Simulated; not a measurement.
# Cl, PBE: a self-consistent calculation at fixed positions

Program: an electronic-structure code (development build), plane waves with its own PAW datasets. The system is an isolated atom, molecule or cluster in a periodic box.

## Input

Lengths are in Å, energies in eV and positions fractional. Keys for the starting density, mixing and convergence are left out.

```yaml
crystal:
  lattice:
    - [6.651035, 0.0, 0.0]
    - [0.0, 6.51301, 0.0]
    - [0.0, 0.0, 6.488481]
  atoms:
    - { symbol: Cl, position: [0.462754, 0.412545, 0.755705] }
kpoints:
  mp_grid: { grid: [1, 1, 1], shift: [0.0, 0.0, 0.0] }
magnetization:
  spin_polarized: false
scf:
  occupations: { method: fermi_dirac }
  lower_state_search: "off"
hamiltonian:
  pseudopotentials: { kind: paw }
  xc: pbe
basis:
  ecutwfc: 420
```

## Result

- Free energy: -1077.9364 eV per cell, -1077.9364 eV per atom (its zero depends on the PAW datasets)
- Energy extrapolated to zero smearing: -1077.8013 eV per cell
- Valence electrons: 7
- k-points at the start of the run: 1
- Spin: not polarised

Electrons near each atom are the smooth valence density's integral over a sphere (radii in Å: Cl 1.28). The spheres may overlap, only waves up to 11 Å⁻¹ are summed, and the values aren't ionic charges.

| Atom | Electrons |
|---|---|
| Cl 1 | 5.82 |

Long-wave Fourier components of the smooth valence density, as its integral over the cell times exp(-iG·r), in electrons:

| h k l | d, Å | Re | Im |
|---|---|---|---|
| 1 0 0 | 6.651 | -5.85 | -1.39 |
| 0 1 0 | 6.513 | -5.09 | -3.12 |
| 0 0 1 | 6.489 | 0.21 | 5.96 |
| 1 1 0 | 4.653 | 3.65 | 3.63 |
| 1 -1 0 | 4.653 | 4.89 | -1.60 |
| 1 0 1 | 4.644 | 1.01 | -5.04 |
| 1 0 -1 | 4.644 | -1.37 | 4.95 |
| 0 1 1 | 4.597 | 2.51 | -4.45 |
| 0 1 -1 | 4.597 | -2.82 | 4.26 |
| 1 1 1 | 3.781 | -3.00 | 3.24 |
| 1 1 -1 | 3.781 | 3.22 | -3.01 |
| 1 -1 1 | 3.781 | 1.52 | 4.14 |
| 1 -1 -1 | 3.781 | -1.22 | -4.24 |
| 2 0 0 | 3.325 | 3.45 | 1.74 |

This state isn't known to be the ground state.
